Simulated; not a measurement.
# PaNa3F8, r2SCAN: a self-consistent calculation at fixed positions

Program: an electronic-structure code (development build), plane waves with its own PAW datasets. The cell is strained, with displaced atoms. It was generated, and needn't be a real material.

## Input

Lengths are in Å, energies in eV and positions fractional. Keys for the starting density, mixing and convergence are left out.

```yaml
crystal:
  lattice:
    - [0.003674, 5.577795, -0.00852]
    - [5.551506, 0.003674, -0.006067]
    - [2.783648, 2.799243, -5.544233]
  atoms:
    - { symbol: Pa, position: [0.991847, 0.017014, 0.015578] }
    - { symbol: Na, position: [0.787742, 0.31383, 0.468798] }
    - { symbol: Na, position: [0.239247, 0.732106, 0.513153] }
    - { symbol: F, position: [0.376817, 0.366449, 0.775149] }
    - { symbol: F, position: [0.354721, 0.871295, 0.753785] }
    - { symbol: F, position: [0.874771, 0.866887, 0.794008] }
    - { symbol: F, position: [0.924401, 0.39444, 0.725878] }
    - { symbol: F, position: [0.626026, 0.181471, 0.208903] }
    - { symbol: F, position: [0.664513, 0.695175, 0.162574] }
    - { symbol: F, position: [0.158248, 0.617433, 0.226496] }
    - { symbol: F, position: [0.10891, 0.091022, 0.251333] }
    - { symbol: Na, position: [0.48709, 0.447648, 0.002643] }
kpoints:
  mp_grid: { grid: [4, 4, 3], shift: [0.5, 0.0, 0.5] }
magnetization:
  spin_polarized: false
scf:
  occupations: { method: methfessel_paxton, width: 0.0674 }
  lower_state_search: "off"
hamiltonian:
  pseudopotentials: { kind: paw }
  xc: r2scan
basis:
  ecutwfc: 500
```

## Result

- Free energy: -24618.7763 eV per cell, -2051.5647 eV per atom (its zero depends on the PAW datasets)
- Energy extrapolated to zero smearing: -24618.7763 eV per cell
- Valence electrons: 96
- k-points at the start of the run: 24
- Spin: not polarised

Electrons near each atom are the smooth valence density's integral over a sphere (radii in Å: Pa 1.40, Na 1.40, F 0.96). The spheres may overlap, only waves up to 11 Å⁻¹ are summed, and the values aren't ionic charges.

| Atom | Electrons |
|---|---|
| Pa 1 | 9.47 |
| Na 2 | 8.28 |
| Na 3 | 8.37 |
| F 4 | 6.73 |
| F 5 | 6.69 |
| F 6 | 6.72 |
| F 7 | 6.73 |
| F 8 | 6.73 |
| F 9 | 6.75 |
| F 10 | 6.71 |
| F 11 | 6.75 |
| Na 12 | 8.62 |

Long-wave Fourier components of the smooth valence density, as its integral over the cell times exp(-iG·r), in electrons:

| h k l | d, Å | Re | Im |
|---|---|---|---|
| 0 0 1 | 5.537 | 9.19 | -0.85 |
| 1 0 1 | 4.988 | -0.64 | 2.73 |
| 1 0 0 | 4.975 | 5.24 | -1.98 |
| 0 1 1 | 4.967 | 2.29 | -2.60 |
| 0 1 0 | 4.958 | -2.57 | -1.00 |
| 1 1 1 | 3.937 | -0.22 | 3.67 |
| 1 -1 0 | 3.932 | -0.56 | -1.85 |
| 1 1 2 | 3.214 | 18.4 | -0.13 |
| 1 -1 1 | 3.207 | 28.8 | 0.19 |
| 1 -1 -1 | 3.205 | 29.2 | -0.41 |
| 1 1 0 | 3.203 | 22.6 | 1.42 |
| 1 0 2 | 3.083 | -2.09 | 6.45 |
| 0 1 2 | 3.077 | -1.60 | 1.73 |
| 1 0 -1 | 3.074 | -10.1 | 3.25 |

This state isn't known to be the ground state.
